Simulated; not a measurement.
# IrLa2In8, r2SCAN: a self-consistent calculation at fixed positions

Program: an electronic-structure code (development build), plane waves with its own PAW datasets. The cell is a slab in vacuum. It was generated, and needn't be a real material.

## Input

Lengths are in Å, energies in eV and positions fractional. Keys for the starting density, mixing and convergence are left out.

```yaml
crystal:
  lattice:
    - [16.102203, 0.0, 0.0]
    - [0.009055, -4.785957, 0.0]
    - [0.0, 0.0, 20.40002658]
  atoms:
    - { symbol: Ir, position: [0.487492, 0.006175, 0.41666612] }
    - { symbol: La, position: [0.695803, 0.01276, 0.53232339] }
    - { symbol: La, position: [0.120096, 0.00945, 0.49001771] }
    - { symbol: In, position: [0.904227, 0.991854, 0.50109986] }
    - { symbol: In, position: [0.992313, 0.53783, 0.41928697] }
    - { symbol: In, position: [0.565114, 0.526773, 0.45793343] }
    - { symbol: In, position: [0.472957, 0.008349, 0.55082524] }
    - { symbol: In, position: [0.229889, 0.505051, 0.55661988] }
    - { symbol: In, position: [0.34135, 0.045112, 0.46736237] }
    - { symbol: In, position: [0.764233, 0.502119, 0.43663552] }
    - { symbol: In, position: [0.010565, 0.554916, 0.58333388] }
kpoints:
  mp_grid: { grid: [2, 4, 1], shift: [0.0, 0.0, 0.0] }
magnetization:
  spin_polarized: false
scf:
  occupations: { method: fermi_dirac }
  lower_state_search: "off"
hamiltonian:
  pseudopotentials: { kind: paw }
  xc: r2scan
efield:
  axis: 3
  dipole_correction: true
basis:
  ecutwfc: 500
```

## Result

- Free energy: -69366.4177 eV per cell, -6306.0380 eV per atom (its zero depends on the PAW datasets)
- Energy extrapolated to zero smearing: -69366.2235 eV per cell
- Valence electrons: 143
- k-points at the start of the run: 6
- Spin: not polarised

Electrons near each atom are the smooth valence density's integral over a sphere (radii in Å: Ir 1.40, La 1.40, In 1.40). The spheres may overlap, only waves up to 11 Å⁻¹ are summed, and the values aren't ionic charges.

| Atom | Electrons |
|---|---|
| Ir 1 | 15.79 |
| La 2 | 8.12 |
| La 3 | 8.14 |
| In 4 | 11.36 |
| In 5 | 11.33 |
| In 6 | 11.39 |
| In 7 | 11.41 |
| In 8 | 11.33 |
| In 9 | 11.46 |
| In 10 | 11.33 |
| In 11 | 11.30 |

Long-wave Fourier components of the smooth valence density, as its integral over the cell times exp(-iG·r), in electrons:

| h k l | d, Å | Re | Im |
|---|---|---|---|
| 0 0 1 | 20.400 | -132 | -9.14 |
| 1 0 0 | 16.102 | -4.94 | 0.57 |
| 1 0 1 | 12.639 | 11.7 | 7.43 |
| 1 0 -1 | 12.639 | -1.76 | -8.54 |
| 0 0 2 | 10.200 | 101 | 15.6 |
| 1 0 2 | 8.617 | -16.6 | -12.8 |
| 1 0 -2 | 8.617 | 6.90 | 13.9 |
| 2 0 0 | 8.051 | 28.3 | 3.53 |
| 2 0 1 | 7.489 | -20.3 | -9.33 |
| 2 0 -1 | 7.489 | -27.4 | 2.56 |
| 0 0 3 | 6.800 | -61.6 | -17.8 |
| 2 0 2 | 6.320 | 6.30 | 13.0 |
| 2 0 -2 | 6.320 | 18.5 | -7.02 |
| 1 0 3 | 6.264 | 18.0 | 14.1 |

This state isn't known to be the ground state.
